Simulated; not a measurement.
# Cu2Te4Ga2, PBE: a self-consistent calculation at fixed positions

Program: an electronic-structure code (development build), plane waves with its own PAW datasets. The cell is strained, with displaced atoms. It was generated, and needn't be a real material.

## Input

Lengths are in Å, energies in eV and positions fractional. Keys for the starting density, mixing and convergence are left out.

```yaml
crystal:
  lattice:
    - [-0.094165, 6.104988, -0.094227]
    - [5.930787, -0.094165, -0.035885]
    - [2.953962, 3.099026, -5.83587]
  atoms:
    - { symbol: Cu, position: [0.038274, 0.997958, 0.971377] }
    - { symbol: Cu, position: [0.815531, 0.246943, 0.490214] }
    - { symbol: Te, position: [0.362819, 0.347819, 0.745619] }
    - { symbol: Te, position: [0.599927, 0.075696, 0.297584] }
    - { symbol: Te, position: [0.916112, 0.888787, 0.718151] }
    - { symbol: Te, position: [0.123156, 0.565797, 0.247988] }
    - { symbol: Ga, position: [0.533275, 0.497109, 0.973009] }
    - { symbol: Ga, position: [0.255609, 0.751611, 0.441912] }
kpoints:
  mp_grid: { grid: [4, 4, 3], shift: [0.5, 0.5, 0.0] }
magnetization:
  spin_polarized: false
scf:
  occupations: { method: fermi_dirac }
  lower_state_search: "off"
hamiltonian:
  pseudopotentials: { kind: paw }
  xc: pbe
basis:
  ecutwfc: 420
```

## Result

- Free energy: -48735.6481 eV per cell, -6091.9560 eV per atom (its zero depends on the PAW datasets)
- Energy extrapolated to zero smearing: -48735.6469 eV per cell
- Valence electrons: 128
- k-points at the start of the run: 24
- Spin: not polarised

Electrons near each atom are the smooth valence density's integral over a sphere (radii in Å: Cu 1.40, Te 1.40, Ga 1.40). The spheres may overlap, only waves up to 11 Å⁻¹ are summed, and the values aren't ionic charges.

| Atom | Electrons |
|---|---|
| Cu 1 | 18.71 |
| Cu 2 | 19.06 |
| Te 3 | 14.26 |
| Te 4 | 14.23 |
| Te 5 | 14.31 |
| Te 6 | 14.53 |
| Ga 7 | 11.98 |
| Ga 8 | 12.32 |

Long-wave Fourier components of the smooth valence density, as the integral over the cell of the density times exp(-iG·r), in electrons:

| h k l | d, Å | Re | Im |
|---|---|---|---|
| 0 0 1 | 5.768 | -6.51 | 0.25 |
| 1 0 1 | 5.465 | -0.60 | -6.29 |
| 1 0 0 | 5.323 | 13.8 | -2.06 |
| 0 1 1 | 5.301 | 5.03 | 11.4 |
| 0 1 0 | 5.245 | 8.61 | -9.04 |
| 1 -1 0 | 4.320 | 1.40 | 3.52 |
| 1 1 1 | 4.186 | 0.90 | 6.09 |
| 1 -1 1 | 3.480 | 57.4 | 36.5 |
| 1 1 2 | 3.439 | 53.8 | -35.1 |
| 1 -1 -1 | 3.436 | 38.0 | -61.4 |
| 1 1 0 | 3.339 | 40.3 | 26.7 |
| 1 0 2 | 3.301 | 12.2 | 5.17 |
| 0 1 2 | 3.245 | 6.43 | -1.10 |
| 0 1 -1 | 3.207 | -2.74 | 3.12 |

This state isn't known to be the ground state.
